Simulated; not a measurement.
# Nd4Ni2O8, LDA: a self-consistent calculation at fixed positions

Program: an electronic-structure code (development build), plane waves with its own PAW datasets. The cell matches entry 2002239 of the Crystallography Open Database, at 1.046 times its volume per atom.

## Input

Lengths are in Å, energies in eV and positions fractional. Keys for the starting density, mixing and convergence are left out.

```yaml
crystal:
  lattice:
    - [-5.54768345, 0.0, 0.0]
    - [0.0, -2.77688712, 6.19787399]
    - [0.0, 2.77688712, 6.19787399]
  atoms:
    - { symbol: Nd, position: [0.989, 0.361, 0.361] }
    - { symbol: Nd, position: [0.511, 0.861, 0.861] }
    - { symbol: Nd, position: [0.489, 0.139, 0.139] }
    - { symbol: Nd, position: [0.011, 0.639, 0.639] }
    - { symbol: Ni, position: [0.0, 0.0, 0.0] }
    - { symbol: Ni, position: [0.5, 0.5, 0.5] }
    - { symbol: O, position: [0.75, 0.739, 0.239] }
    - { symbol: O, position: [0.25, 0.761, 0.261] }
    - { symbol: O, position: [0.25, 0.261, 0.761] }
    - { symbol: O, position: [0.75, 0.239, 0.739] }
    - { symbol: O, position: [0.946, 0.176, 0.176] }
    - { symbol: O, position: [0.554, 0.676, 0.676] }
    - { symbol: O, position: [0.446, 0.324, 0.324] }
    - { symbol: O, position: [0.054, 0.824, 0.824] }
  symmetry: { detect: false, time_reversal: true }
kpoints:
  mp_grid: { grid: [3, 4, 4], shift: [0.5, 0.5, 0.5] }
magnetization:
  spin_polarized: true
scf:
  occupations: { method: gaussian, width: 0.1044 }
  lower_state_search: "off"
hamiltonian:
  pseudopotentials: { kind: paw }
  xc: lda
basis:
  ecutwfc: 420
```

## Result

- Free energy: -44577.8730 eV per cell, -3184.1338 eV per atom (its zero depends on the PAW datasets)
- Energy extrapolated to zero smearing: -44577.7751 eV per cell
- Valence electrons: 140
- k-points at the start of the run: 24
- Spin: collinear
- Total spin moment of the cell: about 12.2 μB

Electrons near each atom are the smooth valence density's integral over a sphere (radii in Å: Nd 1.40, Ni 1.38, O 0.95). The spheres may overlap, only waves up to 11 Å⁻¹ are summed, and the values aren't ionic charges. The spin moments are the program's own, from other spheres that don't overlap.

| Atom | Electrons | Spin moment, μB |
|---|---|---|
| Nd 1 | 11.51 | 2.96 |
| Nd 2 | 11.51 | 2.97 |
| Nd 3 | 11.51 | 2.97 |
| Nd 4 | 11.51 | 2.96 |
| Ni 5 | 18.08 | -1.06 |
| Ni 6 | 18.09 | 0.90 |
| O 7 | 5.65 | -0.05 |
| O 8 | 5.65 | -0.05 |
| O 9 | 5.65 | -0.05 |
| O 10 | 5.65 | -0.05 |
| O 11 | 5.56 | -0.14 |
| O 12 | 5.55 | 0.00 |
| O 13 | 5.55 | 0.00 |
| O 14 | 5.56 | -0.14 |

Long-wave Fourier components of the smooth valence density, as its integral over the cell times exp(-iG·r), in electrons:

| h k l | d, Å | Re | Im |
|---|---|---|---|
| 0 1 1 | 6.198 | 34.3 | 0.00 |
| 1 1 1 | 4.134 | 0.30 | 0.00 |
| 1 -1 -1 | 4.134 | -0.31 | 0.00 |
| 1 0 1 | 3.742 | 16.7 | 0.00 |
| 1 0 -1 | 3.742 | 16.7 | 0.00 |
| 1 1 0 | 3.742 | 16.7 | 0.00 |
| 1 -1 0 | 3.742 | 16.7 | 0.00 |
| 0 2 2 | 3.099 | 14.1 | 0.00 |
| 1 1 2 | 2.846 | 31.4 | 0.00 |
| 1 2 1 | 2.846 | 31.4 | 0.00 |
| 1 -2 -1 | 2.846 | 31.4 | 0.00 |
| 1 -1 -2 | 2.846 | 31.4 | 0.00 |
| 0 1 -1 | 2.777 | 49.9 | 0.00 |
| 2 0 0 | 2.774 | 45.8 | 0.00 |

This state isn't known to be the ground state. An open f shell has many self-consistent states, and a run often ends in a higher one.
